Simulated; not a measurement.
# Ag6Sn2, PBE: a self-consistent calculation at fixed positions

Program: an electronic-structure code (development build), plane waves with its own PAW datasets. The cell is a known structure type with other elements put in, at an estimated volume. It was generated, and needn't be a real material.

## Input

Lengths are in Å, energies in eV and positions fractional. Keys for the starting density, mixing and convergence are left out.

```yaml
crystal:
  lattice:
    - [6.013922, 0.0, 0.0]
    - [0.0, 4.869369, 0.0]
    - [0.0, 0.0, 5.260927]
  atoms:
    - { symbol: Ag, position: [0.25, 0.0, 0.833] }
    - { symbol: Ag, position: [0.75, 0.0, 0.833] }
    - { symbol: Ag, position: [0.75, 0.5, 0.167] }
    - { symbol: Ag, position: [0.25, 0.5, 0.167] }
    - { symbol: Sn, position: [0.0, 0.0, 0.333] }
    - { symbol: Sn, position: [0.5, 0.5, 0.667] }
    - { symbol: Ag, position: [0.0, 0.5, 0.667] }
    - { symbol: Ag, position: [0.5, 0.0, 0.333] }
kpoints:
  mp_grid: { grid: [3, 4, 4], shift: [0.5, 0.0, 0.5] }
magnetization:
  spin_polarized: false
scf:
  occupations: { method: fermi_dirac, width: 0.0264 }
  lower_state_search: "off"
hamiltonian:
  pseudopotentials: { kind: paw }
  xc: pbe
basis:
  ecutwfc: 420
```

## Result

- Free energy: -57591.8053 eV per cell, -7198.9757 eV per atom (its zero depends on the PAW datasets)
- Energy extrapolated to zero smearing: -57591.8006 eV per cell
- Valence electrons: 142
- k-points at the start of the run: 12
- Spin: not polarised

Electrons near each atom are the smooth valence density's integral over a sphere (radii in Å: Ag 1.40, Sn 1.40). The spheres may overlap, only waves up to 11 Å⁻¹ are summed, and the values aren't ionic charges.

| Atom | Electrons |
|---|---|
| Ag 1 | 18.04 |
| Ag 2 | 18.04 |
| Ag 3 | 18.04 |
| Ag 4 | 18.04 |
| Sn 5 | 12.22 |
| Sn 6 | 12.22 |
| Ag 7 | 18.05 |
| Ag 8 | 18.05 |

Long-wave Fourier components of the smooth valence density, as its integral over the cell times exp(-iG·r), in electrons:

| h k l | d, Å | Re | Im |
|---|---|---|---|
| 0 0 1 | 5.261 | 5.04 | 0.00 |
| 1 0 1 | 3.960 | 0.00 | 8.52 |
| 1 0 -1 | 3.960 | 0.00 | -8.52 |
| 1 1 0 | 3.784 | -9.71 | 0.00 |
| 1 -1 0 | 3.784 | -9.71 | 0.00 |
| 0 1 1 | 3.574 | 0.00 | 8.30 |
| 0 1 -1 | 3.574 | 0.00 | -8.30 |
| 1 1 1 | 3.072 | 4.51 | 0.00 |
| 1 1 -1 | 3.072 | 4.51 | 0.00 |
| 1 -1 1 | 3.072 | 4.51 | 0.00 |
| 1 -1 -1 | 3.072 | 4.51 | 0.00 |
| 2 0 0 | 3.007 | -9.02 | 0.00 |
| 0 0 2 | 2.631 | -41.5 | 0.00 |
| 2 0 1 | 2.611 | -40.7 | 0.00 |

This state isn't known to be the ground state.
